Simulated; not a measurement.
# K4P4Na2In2, a composed functional: a self-consistent calculation at fixed positions

Program: an electronic-structure code (development build), plane waves with its own PAW datasets. The cell matches entry 8104515 of the Crystallography Open Database, at 1.039 times its volume per atom.

## Input

Lengths are in Å, energies in eV and positions fractional. Keys for the starting density, mixing and convergence are left out.

```yaml
crystal:
  lattice:
    - [0.0, 0.0, 6.71116]
    - [6.733035, 0.0, 0.0]
    - [3.366517, 7.542295, -3.35558]
  atoms:
    - { symbol: K, position: [0.82266, 0.41528, 0.64532] }
    - { symbol: K, position: [0.17734, 0.58472, 0.35468] }
    - { symbol: K, position: [0.67734, 0.0606, 0.35468] }
    - { symbol: K, position: [0.32266, 0.9394, 0.64532] }
    - { symbol: P, position: [0.59868, 0.6155, 0.19736] }
    - { symbol: P, position: [0.40132, 0.3845, 0.80264] }
    - { symbol: P, position: [0.90132, 0.81286, 0.80264] }
    - { symbol: P, position: [0.09868, 0.18714, 0.19736] }
    - { symbol: Na, position: [0.25, 0.0, 0.0] }
    - { symbol: Na, position: [0.75, 0.0, 0.0] }
    - { symbol: In, position: [0.75, 0.5, 0.0] }
    - { symbol: In, position: [0.25, 0.5, 0.0] }
kpoints:
  mp_grid: { grid: [3, 3, 3], shift: [0.0, 0.0, 0.5] }
magnetization:
  spin_polarized: false
scf:
  occupations: { method: fermi_dirac }
  lower_state_search: "off"
hamiltonian:
  pseudopotentials: { kind: paw }
  xc: { exchange: r2scan, correlation: pbesol }
basis:
  ecutwfc: 500
```

## Result

- Free energy: -23460.1272 eV per cell, -1955.0106 eV per atom (its zero depends on the PAW datasets)
- Energy extrapolated to zero smearing: -23460.1272 eV per cell
- Valence electrons: 100
- k-points at the start of the run: 8
- Spin: not polarised

Electrons near each atom are the smooth valence density's integral over a sphere (radii in Å: K 1.40, P 1.39, Na 1.40, In 1.40). The spheres may overlap, only waves up to 11 Å⁻¹ are summed, and the values aren't ionic charges.

| Atom | Electrons |
|---|---|
| K 1 | 7.83 |
| K 2 | 7.83 |
| K 3 | 7.83 |
| K 4 | 7.83 |
| P 5 | 4.42 |
| P 6 | 4.42 |
| P 7 | 4.42 |
| P 8 | 4.42 |
| Na 9 | 8.31 |
| Na 10 | 8.31 |
| In 11 | 11.43 |
| In 12 | 11.43 |

Long-wave Fourier components of the smooth valence density, as its integral over the cell times exp(-iG·r), in electrons:

| h k l | d, Å | Re | Im |
|---|---|---|---|
| 0 0 1 | 7.542 | 26.6 | 0.00 |
| 0 1 0 | 6.148 | -7.99 | 0.00 |
| 0 1 1 | 6.148 | -7.99 | 0.00 |
| 0 1 2 | 4.029 | -4.58 | 0.00 |
| 0 1 -1 | 4.029 | -4.58 | 0.00 |
| 1 1 1 | 4.021 | 8.34 | 0.00 |
| 1 -1 -2 | 4.021 | 8.34 | 0.00 |
| 1 1 -1 | 4.021 | -8.34 | 0.00 |
| 1 -1 0 | 4.021 | -8.34 | 0.00 |
| 0 0 2 | 3.771 | 17.3 | 0.00 |
| 0 2 1 | 3.366 | 0.24 | 0.00 |
| 2 0 -1 | 3.356 | 1.22 | 0.00 |
| 0 2 0 | 3.074 | 39.1 | 0.00 |
| 0 2 2 | 3.074 | 39.1 | 0.00 |

This state isn't known to be the ground state.
